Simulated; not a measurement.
# C2OH2, PBE0: a self-consistent calculation at fixed positions

Program: an electronic-structure code (development build), plane waves with its own PAW datasets. The system is an isolated atom, molecule or cluster in a periodic box.

## Input

Lengths are in Å, energies in eV and positions fractional. Keys for the starting density, mixing and convergence are left out.

```yaml
crystal:
  lattice:
    - [10.414708, 0.0, 0.0]
    - [0.0, 9.268472, 0.0]
    - [0.0, 0.0, 10.900057]
  atoms:
    - { symbol: C, position: [0.488214303, 0.508000283, 0.43127069], spin: 0.333 }
    - { symbol: C, position: [0.548301191, 0.455919798, 0.530470771], spin: 0.333 }
    - { symbol: O, position: [0.605965362, 0.413258741, 0.623956845], spin: 0.333 }
    - { symbol: H, position: [0.532306855, 0.586741259, 0.376043155] }
    - { symbol: H, position: [0.394034638, 0.465693577, 0.410356745] }
kpoints:
  mp_grid: { grid: [1, 1, 1], shift: [0, 0, 0] }
magnetization:
  spin_polarized: true
scf:
  occupations: { method: fermi_dirac }
hamiltonian:
  pseudopotentials: { kind: paw }
  xc: pbe0
basis:
  ecutwfc: 420
total_charge: -1
```

## Result

- Free energy: -1100.2841 eV per cell, -220.0568 eV per atom (its zero depends on the PAW datasets)
- Valence electrons: 17
- k-points at the start of the run: 1
- Spin: collinear
- Total spin moment of the cell: about -1.0 μB

Electrons near each atom are the smooth valence density's integral over a sphere (radii in Å: C 1.06, O 0.95, H 0.66). The spheres may overlap, only waves up to 11 Å⁻¹ are summed, and the values aren't ionic charges. The spin moments are the program's own, from other spheres that don't overlap.

| Atom | Electrons | Spin moment, μB |
|---|---|---|
| C 1 | 4.65 | 0.00 |
| C 2 | 4.79 | -0.03 |
| O 3 | 5.85 | -0.02 |
| H 4 | 0.89 | 0.00 |
| H 5 | 0.86 | 0.00 |

Long-wave Fourier components of the smooth valence density, as its integral over the cell times exp(-iG·r), in electrons:

| h k l | d, Å | Re | Im |
|---|---|---|---|
| 0 0 1 | 10.900 | -12.9 | 2.11 |
| 1 0 0 | 10.415 | -13.8 | 4.14 |
| 0 1 0 | 9.268 | -14.1 | -3.59 |
| 1 0 1 | 7.530 | 8.17 | -4.31 |
| 1 0 -1 | 7.530 | 14.2 | -1.69 |
| 0 1 1 | 7.061 | 14.0 | 1.11 |
| 0 1 -1 | 7.061 | 8.81 | 4.36 |
| 1 1 0 | 6.924 | 14.1 | -0.64 |
| 1 -1 0 | 6.924 | 10.1 | -6.20 |
| 1 1 1 | 5.844 | -10.9 | 2.69 |
| 1 1 -1 | 5.844 | -11.9 | -1.99 |
| 1 -1 1 | 5.844 | -3.87 | 4.07 |
| 1 -1 -1 | 5.844 | -13.0 | 5.10 |
| 0 0 2 | 5.450 | 5.62 | -2.55 |

This state isn't known to be the ground state.
